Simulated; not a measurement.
# URu3B2, PBE +U: a self-consistent calculation at fixed positions

Program: an electronic-structure code (development build), plane waves with its own PAW datasets. The cell matches entry 1510825 of the Crystallography Open Database, at 1.039 times its volume per atom.

## Input

Lengths are in Å, energies in eV and positions fractional. Keys for the starting density, mixing and convergence are left out.

```yaml
crystal:
  lattice:
    - [5.54557462, 0.0, 0.0]
    - [-2.77278731, 4.80261345, 0.0]
    - [0.0, 0.0, 2.9976079]
  atoms:
    - { symbol: U, position: [0.0, 0.0, 0.0], spin: 2.0 }
    - { symbol: Ru, position: [0.5, 0.0, 0.5], spin: 2.0 }
    - { symbol: Ru, position: [0.5, 0.5, 0.5], spin: 2.0 }
    - { symbol: Ru, position: [0.0, 0.5, 0.5], spin: 2.0 }
    - { symbol: B, position: [0.3333, 0.6667, 0.0] }
    - { symbol: B, position: [0.6666, 0.3333, 0.0] }
kpoints:
  mp_grid: { grid: [4, 4, 6], shift: [0.0, 0.0, 0.5] }
magnetization:
  spin_polarized: true
scf:
  occupations: { method: cold, width: 0.1419 }
hamiltonian:
  pseudopotentials: { kind: paw }
  xc: pbe
  hubbard:
    projectors: all-electron-ortho-atomic
    sites:
      - { species: Ru, l: d, u_eff: 2.47 }
      - { species: U, l: f, u_eff: 6.17 }
basis:
  ecutwfc: 420
```

## Result

- Free energy: -32030.7568 eV per cell, -5338.4595 eV per atom (its zero depends on the PAW datasets)
- Energy extrapolated to zero smearing: -32030.7603 eV per cell
- Valence electrons: 68
- k-points at the start of the run: 48 (the crystal's symmetry wasn't imposed)
- Spin: collinear
- Total spin moment of the cell: about 1.4 μB

Electrons near each atom are the smooth valence density's integral over a sphere (radii in Å: U 1.40, Ru 1.40, B 1.15). The spheres may overlap, only waves up to 11 Å⁻¹ are summed, and the values aren't ionic charges. The spin moments are the program's own, from other spheres that don't overlap.

| Atom | Electrons | Spin moment, μB |
|---|---|---|
| U 1 | 10.85 | 2.08 |
| Ru 2 | 15.59 | -0.26 |
| Ru 3 | 15.60 | -0.25 |
| Ru 4 | 15.60 | -0.25 |
| B 5 | 3.14 | 0.01 |
| B 6 | 3.14 | 0.01 |

Long-wave Fourier components of the smooth valence density, as the integral over the cell of the density times exp(-iG·r), in electrons:

| h k l | d, Å | Re | Im |
|---|---|---|---|
| 0 1 0 | 4.803 | -5.87 | 0.00 |
| 1 0 0 | 4.803 | -5.87 | 0.00 |
| 1 -1 0 | 4.803 | -5.87 | 0.00 |
| 0 0 1 | 2.998 | -21.0 | 0.00 |
| 1 1 0 | 2.773 | -2.06 | 0.00 |
| 1 -2 0 | 2.773 | -2.06 | 0.00 |
| 2 -1 0 | 2.773 | -2.05 | 0.00 |
| 0 1 1 | 2.543 | 10.9 | 0.00 |
| 0 1 -1 | 2.543 | 10.9 | 0.00 |
| 1 0 1 | 2.543 | 10.9 | 0.00 |
| 1 0 -1 | 2.543 | 10.9 | 0.00 |
| 1 -1 1 | 2.543 | 10.9 | 0.00 |
| 1 -1 -1 | 2.543 | 10.9 | 0.00 |
| 0 2 0 | 2.401 | 25.2 | 0.00 |

This state isn't known to be the ground state. An open f shell has many self-consistent states, and a run often ends in a higher one.
